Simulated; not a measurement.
# PAs, PBE: a self-consistent calculation at fixed positions

Program: an electronic-structure code (development build), plane waves with its own PAW datasets. The cell is a known structure type with other elements put in, at an estimated volume. It was generated, and needn't be a real material.

## Input

Lengths are in Å, energies in eV and positions fractional. Keys for the starting density, mixing and convergence are left out.

```yaml
crystal:
  lattice:
    - [0.0, 2.637893, 2.637893]
    - [2.637893, 0.0, 2.637893]
    - [2.637893, 2.637893, 0.0]
  atoms:
    - { symbol: P, position: [0.5, 0.5, 0.5] }
    - { symbol: As, position: [0.0, 0.0, 0.0] }
kpoints:
  mp_grid: { grid: [6, 6, 6], shift: [0.0, 0.0, 0.0] }
magnetization:
  spin_polarized: false
scf:
  occupations: { method: fermi_dirac }
  lower_state_search: "off"
hamiltonian:
  pseudopotentials: { kind: paw }
  xc: pbe
basis:
  ecutwfc: 420
```

## Result

- Free energy: -5611.4427 eV per cell, -2805.7213 eV per atom (its zero depends on the PAW datasets)
- Energy extrapolated to zero smearing: -5611.4216 eV per cell
- Valence electrons: 20
- k-points at the start of the run: 16
- Spin: not polarised

Electrons near each atom are the smooth valence density's integral over a sphere (radii in Å: P 1.39, As 1.40). The spheres may overlap, only waves up to 11 Å⁻¹ are summed, and the values aren't ionic charges.

| Atom | Electrons |
|---|---|
| P 1 | 4.41 |
| As 2 | 13.96 |

Long-wave Fourier components of the smooth valence density, as its integral over the cell times exp(-iG·r), in electrons:

| h k l | d, Å | Re | Im |
|---|---|---|---|
| 0 0 1 | 3.046 | 8.29 | 0.00 |
| 0 1 0 | 3.046 | 8.29 | 0.00 |
| 1 0 0 | 3.046 | 8.29 | 0.00 |
| 1 1 1 | 3.046 | 8.29 | 0.00 |
| 0 1 1 | 2.638 | 10.4 | 0.00 |
| 1 0 1 | 2.638 | 10.4 | 0.00 |
| 1 1 0 | 2.638 | 10.4 | 0.00 |
| 0 1 -1 | 1.865 | 6.75 | 0.00 |
| 1 0 -1 | 1.865 | 6.75 | 0.00 |
| 1 1 2 | 1.865 | 6.75 | 0.00 |
| 1 2 1 | 1.865 | 6.75 | 0.00 |
| 1 -1 0 | 1.865 | 6.75 | 0.00 |
| 2 1 1 | 1.865 | 6.75 | 0.00 |
| 0 1 2 | 1.591 | 5.64 | 0.00 |

This state isn't known to be the ground state.
